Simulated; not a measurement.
# U2Sb4, r2SCAN +U: a self-consistent calculation at fixed positions

Program: an electronic-structure code (development build), plane waves with its own PAW datasets. The cell is a known structure type with other elements put in, at an estimated volume. It was generated, and needn't be a real material.

## Input

Lengths are in Å, energies in eV and positions fractional. Keys for the starting density, mixing and convergence are left out.

```yaml
crystal:
  lattice:
    - [4.262804, 0.0, 0.0]
    - [0.0, 4.262804, 0.0]
    - [0.0, 0.0, 8.826066]
  atoms:
    - { symbol: U, position: [0.0, 0.5, 0.281] }
    - { symbol: U, position: [0.5, 0.0, 0.719] }
    - { symbol: Sb, position: [0.0, 0.0, 0.0] }
    - { symbol: Sb, position: [0.5, 0.5, 0.0] }
    - { symbol: Sb, position: [0.0, 0.5, 0.639] }
    - { symbol: Sb, position: [0.5, 0.0, 0.361] }
kpoints:
  mp_grid: { grid: [4, 4, 2], shift: [0.5, 0.5, 0.5] }
magnetization:
  spin_polarized: false
scf:
  occupations: { method: fermi_dirac }
hamiltonian:
  pseudopotentials: { kind: paw }
  xc: r2scan
  hubbard:
    projectors: all-electron-ortho-atomic
    sites: [{ species: U, l: f, u: 4.09, j: 0.86 }]
basis:
  ecutwfc: 500
```

## Result

- Free energy: -54191.5787 eV per cell, -9031.9298 eV per atom (its zero depends on the PAW datasets)
- Energy extrapolated to zero smearing: -54191.5501 eV per cell
- Valence electrons: 88
- k-points at the start of the run: 3
- Spin: not polarised

Electrons near each atom are the smooth valence density's integral over a sphere (radii in Å: U 1.40, Sb 1.40). The spheres may overlap, only waves up to 11 Å⁻¹ are summed, and the values aren't ionic charges.

| Atom | Electrons |
|---|---|
| U 1 | 10.82 |
| U 2 | 10.82 |
| Sb 3 | 13.21 |
| Sb 4 | 13.21 |
| Sb 5 | 13.35 |
| Sb 6 | 13.35 |

Eigenvalues of the Hubbard occupation matrices (for one spin):

- U 1 5f: 0.01 0.01 0.02 0.08 0.16 0.16 0.93
- U 2 5f: 0.01 0.01 0.02 0.08 0.16 0.16 0.93

Long-wave Fourier components of the smooth valence density, as the integral over the cell of the density times exp(-iG·r), in electrons:

| h k l | d, Å | Re | Im |
|---|---|---|---|
| 0 0 1 | 8.826 | 5.09 | 0.00 |
| 0 0 2 | 4.413 | 2.61 | 0.00 |
| 0 1 1 | 3.838 | 0.00 | -1.51 |
| 0 1 -1 | 3.838 | 0.00 | 1.51 |
| 1 0 1 | 3.838 | 0.00 | 1.51 |
| 1 0 -1 | 3.838 | 0.00 | -1.51 |
| 0 1 2 | 3.066 | 0.00 | 13.7 |
| 0 1 -2 | 3.066 | 0.00 | -13.7 |
| 1 0 2 | 3.066 | 0.00 | -13.7 |
| 1 0 -2 | 3.066 | 0.00 | 13.7 |
| 1 1 0 | 3.014 | -10.8 | 0.00 |
| 1 -1 0 | 3.014 | -10.8 | 0.00 |
| 0 0 3 | 2.942 | 38.2 | 0.00 |
| 1 1 1 | 2.853 | 29.9 | 0.00 |

This state isn't known to be the ground state.
